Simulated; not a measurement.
# Pt3Er3Mg3, r2SCAN: a self-consistent calculation at fixed positions

Program: an electronic-structure code (development build), plane waves with its own PAW datasets. The cell is a known structure type with other elements put in, at an estimated volume. It was generated, and needn't be a real material.

## Input

Lengths are in Å, energies in eV and positions fractional. Keys for the starting density, mixing and convergence are left out.

```yaml
crystal:
  lattice:
    - [7.288333, 0.0, 0.0]
    - [-3.644166, 6.311886, 0.0]
    - [0.0, 0.0, 3.994673]
  atoms:
    - { symbol: Pt, position: [0.0, 0.0, 0.0] }
    - { symbol: Er, position: [0.41444, 0.0, 0.0] }
    - { symbol: Er, position: [0.58556, 0.58556, 0.0] }
    - { symbol: Er, position: [0.0, 0.41444, 0.0] }
    - { symbol: Mg, position: [0.7612, 0.0, 0.5] }
    - { symbol: Mg, position: [0.2388, 0.2388, 0.5] }
    - { symbol: Mg, position: [0.0, 0.7612, 0.5] }
    - { symbol: Pt, position: [0.6667, 0.3333, 0.5] }
    - { symbol: Pt, position: [0.3333, 0.6667, 0.5] }
kpoints:
  mp_grid: { grid: [3, 3, 5], shift: [0.0, 0.0, 0.5] }
magnetization:
  spin_polarized: false
scf:
  occupations: { method: fermi_dirac }
  lower_state_search: standard
hamiltonian:
  pseudopotentials: { kind: paw }
  xc: r2scan
basis:
  ecutwfc: 500
```

## Result

- Free energy: -79688.4451 eV per cell, -8854.2717 eV per atom (its zero depends on the PAW datasets)
- Energy extrapolated to zero smearing: -79687.8579 eV per cell
- Valence electrons: 150
- k-points at the start of the run: 23 (the crystal's symmetry wasn't imposed)
- Spin: not polarised

Electrons near each atom are the smooth valence density's integral over a sphere (radii in Å: Pt 1.40, Er 1.40, Mg 1.40). The spheres may overlap, only waves up to 11 Å⁻¹ are summed, and the values aren't ionic charges.

| Atom | Electrons |
|---|---|
| Pt 1 | 17.20 |
| Er 2 | 20.03 |
| Er 3 | 20.02 |
| Er 4 | 20.03 |
| Mg 5 | 9.18 |
| Mg 6 | 9.18 |
| Mg 7 | 9.18 |
| Pt 8 | 17.10 |
| Pt 9 | 17.10 |

Long-wave Fourier components of the smooth valence density, as its integral over the cell times exp(-iG·r), in electrons:

| h k l | d, Å | Re | Im |
|---|---|---|---|
| 0 1 0 | 6.312 | -3.75 | 0.00 |
| 1 0 0 | 6.312 | -3.75 | 0.00 |
| 1 -1 0 | 6.312 | -3.77 | 0.00 |
| 0 0 1 | 3.995 | 13.4 | 0.00 |
| 1 1 0 | 3.644 | 11.6 | -16.6 |
| 1 -2 0 | 3.644 | 11.6 | -16.6 |
| 2 -1 0 | 3.644 | 11.6 | 16.6 |
| 0 1 1 | 3.376 | 4.46 | 0.00 |
| 0 1 -1 | 3.376 | 4.46 | 0.00 |
| 1 0 1 | 3.376 | 4.46 | 0.00 |
| 1 0 -1 | 3.376 | 4.46 | 0.00 |
| 1 -1 1 | 3.376 | 4.48 | 0.00 |
| 1 -1 -1 | 3.376 | 4.47 | 0.00 |
| 0 2 0 | 3.156 | 22.2 | 0.00 |

This state isn't known to be the ground state.
